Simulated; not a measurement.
# Bi2Cd2I2Se3, r2SCAN: a self-consistent calculation at fixed positions

Program: an electronic-structure code (development build), plane waves with its own PAW datasets. The cell is a crystal's, with a point defect. It was generated, and needn't be a real material.

## Input

Lengths are in Å, energies in eV and positions fractional. Keys for the starting density, mixing and convergence are left out.

```yaml
crystal:
  lattice:
    - [-0.120853, 4.306779, -0.051166]
    - [6.954572, -2.350281, -0.122859]
    - [0.379554, 0.119884, -10.401442]
  atoms:
    - { symbol: Bi, position: [0.295874, 0.565548, 0.311067] }
    - { symbol: Bi, position: [0.698263, 0.428591, 0.684402] }
    - { symbol: Cd, position: [0.030088, 0.988981, 0.502797] }
    - { symbol: Cd, position: [0.011761, 0.990961, 0.000989] }
    - { symbol: I, position: [0.364249, 0.728609, 0.919049] }
    - { symbol: I, position: [0.611281, 0.281355, 0.068477] }
    - { symbol: Se, position: [0.913191, 0.849099, 0.253917] }
    - { symbol: Se, position: [0.365875, 0.730106, 0.55167] }
    - { symbol: Se, position: [0.644861, 0.287283, 0.45754] }
kpoints:
  mp_grid: { grid: [5, 3, 2], shift: [0.5, 0.0, 0.0] }
magnetization:
  spin_polarized: false
scf:
  occupations: { method: fermi_dirac, width: 0.0449 }
  lower_state_search: "off"
hamiltonian:
  pseudopotentials: { kind: paw }
  xc: r2scan
basis:
  ecutwfc: 500
```

## Result

- Free energy: -72851.7111 eV per cell, -8094.6346 eV per atom (its zero depends on the PAW datasets)
- Energy extrapolated to zero smearing: -72851.6997 eV per cell
- Valence electrons: 152
- k-points at the start of the run: 16
- Spin: not polarised

Electrons near each atom are the smooth valence density's integral over a sphere (radii in Å: Bi 1.40, Cd 1.40, I 1.40, Se 1.40). The spheres may overlap, only waves up to 11 Å⁻¹ are summed, and the values aren't ionic charges.

| Atom | Electrons |
|---|---|
| Bi 1 | 12.59 |
| Bi 2 | 12.67 |
| Cd 3 | 18.54 |
| Cd 4 | 18.54 |
| I 5 | 15.09 |
| I 6 | 15.09 |
| Se 7 | 14.98 |
| Se 8 | 14.93 |
| Se 9 | 15.00 |

Long-wave Fourier components of the smooth valence density, as its integral over the cell times exp(-iG·r), in electrons:

| h k l | d, Å | Re | Im |
|---|---|---|---|
| 0 0 1 | 10.388 | -11.9 | -13.3 |
| 0 1 0 | 6.876 | 11.3 | 14.3 |
| 0 1 1 | 5.896 | 8.84 | -8.05 |
| 0 1 -1 | 5.584 | 9.03 | 6.76 |
| 0 0 2 | 5.194 | 43.6 | -0.71 |
| 0 1 2 | 4.267 | 18.4 | -10.8 |
| 1 -1 0 | 4.174 | 9.38 | -13.2 |
| 1 0 0 | 4.039 | 1.72 | 1.64 |
| 0 1 -2 | 4.032 | 42.8 | -10.2 |
| 1 -1 1 | 3.882 | 2.50 | -12.3 |
| 1 -1 -1 | 3.863 | 5.51 | 14.5 |
| 1 0 1 | 3.818 | 4.76 | -11.6 |
| 1 0 -1 | 3.713 | -0.71 | 11.1 |
| 0 0 3 | 3.463 | 6.33 | 14.6 |

This state isn't known to be the ground state.
